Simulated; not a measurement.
# In2F6, a composed functional: a self-consistent calculation at fixed positions

Program: an electronic-structure code (development build), plane waves with its own PAW datasets. The cell is strained, with displaced atoms. It was generated, and needn't be a real material.

## Input

Lengths are in Å, energies in eV and positions fractional. Keys for the starting density, mixing and convergence are left out.

```yaml
crystal:
  lattice:
    - [5.326793, 0.026472, -0.026858]
    - [-2.640472, 4.524286, 0.025237]
    - [-2.679546, 1.511349, 4.664801]
  atoms:
    - { symbol: In, position: [0.017857, 0.984212, 0.998043] }
    - { symbol: In, position: [0.504488, 0.479264, 0.496726] }
    - { symbol: F, position: [0.843561, 0.734389, 0.755999] }
    - { symbol: F, position: [0.263904, 0.353984, 0.76658] }
    - { symbol: F, position: [0.634515, 0.186056, 0.715229] }
    - { symbol: F, position: [0.094596, 0.23294, 0.203929] }
    - { symbol: F, position: [0.70803, 0.597557, 0.271119] }
    - { symbol: F, position: [0.339983, 0.823086, 0.286364] }
kpoints:
  mp_grid: { grid: [4, 4, 4], shift: [0.5, 0.0, 0.5] }
magnetization:
  spin_polarized: false
scf:
  occupations: { method: fermi_dirac }
  lower_state_search: "off"
hamiltonian:
  pseudopotentials: { kind: paw }
  xc: { exchange: r2scan, correlation: pbesol }
basis:
  ecutwfc: 500
```

## Result

- Free energy: -16110.8485 eV per cell, -2013.8561 eV per atom (its zero depends on the PAW datasets)
- Energy extrapolated to zero smearing: -16110.8485 eV per cell
- Valence electrons: 68
- k-points at the start of the run: 32
- Spin: not polarised

Electrons near each atom are the smooth valence density's integral over a sphere (radii in Å: In 1.40, F 0.96). The spheres may overlap, only waves up to 11 Å⁻¹ are summed, and the values aren't ionic charges.

| Atom | Electrons |
|---|---|
| In 1 | 12.06 |
| In 2 | 13.22 |
| F 3 | 6.86 |
| F 4 | 6.82 |
| F 5 | 6.99 |
| F 6 | 6.82 |
| F 7 | 6.91 |
| F 8 | 6.86 |

Long-wave Fourier components of the smooth valence density, as its integral over the cell times exp(-iG·r), in electrons:

| h k l | d, Å | Re | Im |
|---|---|---|---|
| 0 0 1 | 4.647 | -0.97 | 0.22 |
| 1 0 0 | 4.372 | -1.12 | 0.14 |
| 1 -1 -1 | 4.360 | 0.03 | 0.28 |
| 0 1 0 | 4.308 | -3.71 | -1.87 |
| 1 0 -1 | 3.858 | 26.9 | -2.36 |
| 0 1 1 | 3.812 | 24.0 | -0.49 |
| 1 -1 0 | 3.804 | 23.9 | -4.35 |
| 1 -1 -2 | 2.788 | 5.95 | -1.83 |
| 1 0 1 | 2.773 | 11.8 | -3.55 |
| 0 1 -1 | 2.757 | 7.04 | -0.57 |
| 2 -1 -1 | 2.663 | -2.54 | -6.31 |
| 1 1 0 | 2.642 | 5.88 | -2.61 |
| 1 -2 -1 | 2.619 | -3.22 | -4.51 |
| 1 0 -2 | 2.393 | -0.50 | 0.57 |

This state isn't known to be the ground state.
